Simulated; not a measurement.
# In2Mg2Os, LDA with spin-orbit coupling: a self-consistent calculation at fixed positions

Program: an electronic-structure code (development build), plane waves with its own PAW datasets. The cell is a known structure type with other elements put in, at an estimated volume. It was generated, and needn't be a real material.

## Input

Lengths are in Å, energies in eV and positions fractional. Keys for the starting density, mixing and convergence are left out.

```yaml
crystal:
  lattice:
    - [2.20149918, 3.81310531, 0.0]
    - [-2.20149918, 3.81310531, 0.0]
    - [0.0, 0.0, 7.44704689]
  atoms:
    - { symbol: In, position: [0.3333, 0.3334, 0.2641] }
    - { symbol: In, position: [0.6667, 0.6666, 0.7359] }
    - { symbol: Mg, position: [0.3333, 0.3334, 0.6274] }
    - { symbol: Mg, position: [0.6667, 0.6666, 0.3726] }
    - { symbol: Os, position: [0.0, 0.0, 0.0], spin: 2, spin_axis: [0.0, 0.0, 1.0] }
kpoints:
  mp_grid: { grid: [5, 5, 3], shift: [0.0, 0.0, 0.0] }
magnetization:
  noncollinear: true
  spin_orbit: true
scf:
  occupations: { method: fermi_dirac }
hamiltonian:
  pseudopotentials: { kind: paw_fr }
  xc: lda
basis:
  ecutwfc: 420
```

## Result

- Free energy: -25862.2289 eV per cell, -5172.4458 eV per atom (its zero depends on the PAW datasets)
- Energy extrapolated to zero smearing: -25862.1573 eV per cell
- Valence electrons: 62
- k-points at the start of the run: 24
- Spin: spinor wavefunctions
- Total spin moment of the cell: about (0.0, 0.0, 0.0) μB

Electrons near each atom are the smooth valence density's integral over a sphere (radii in Å: In 1.40, Mg 1.40, Os 1.40). The spheres may overlap, only waves up to 11 Å⁻¹ are summed, and the values aren't ionic charges. The spin moments are the program's own, under a smooth weight round each atom that overlaps its neighbours', so an atom can show some of a neighbour's spin and they needn't add up to the total.

| Atom | Electrons | Spin moment (x, y, z), μB |
|---|---|---|
| In 1 | 11.58 | 0.00, 0.00, 0.00 |
| In 2 | 11.58 | 0.00, 0.00, 0.00 |
| Mg 3 | 9.08 | 0.00, 0.00, 0.00 |
| Mg 4 | 9.08 | 0.00, 0.00, 0.00 |
| Os 5 | 14.20 | 0.00, 0.00, 0.02 |

Long-wave Fourier components of the smooth valence density, as its integral over the cell times exp(-iG·r), in electrons:

| h k l | d, Å | Re | Im |
|---|---|---|---|
| 0 0 1 | 7.447 | -0.37 | 0.00 |
| 0 1 0 | 3.813 | -5.76 | 0.00 |
| 1 0 0 | 3.813 | -5.75 | 0.00 |
| 1 1 0 | 3.813 | -5.75 | 0.00 |
| 0 0 2 | 3.724 | -7.06 | 0.00 |
| 0 1 1 | 3.394 | 10.9 | 0.00 |
| 0 1 -1 | 3.394 | 21.2 | 0.00 |
| 1 0 1 | 3.394 | 10.9 | 0.00 |
| 1 0 -1 | 3.394 | 21.2 | 0.00 |
| 1 1 1 | 3.394 | 21.2 | 0.00 |
| 1 1 -1 | 3.394 | 10.9 | 0.00 |
| 0 1 2 | 2.664 | 5.18 | 0.00 |
| 0 1 -2 | 2.664 | 24.0 | 0.00 |
| 1 0 2 | 2.664 | 5.17 | 0.00 |

This state isn't known to be the ground state.
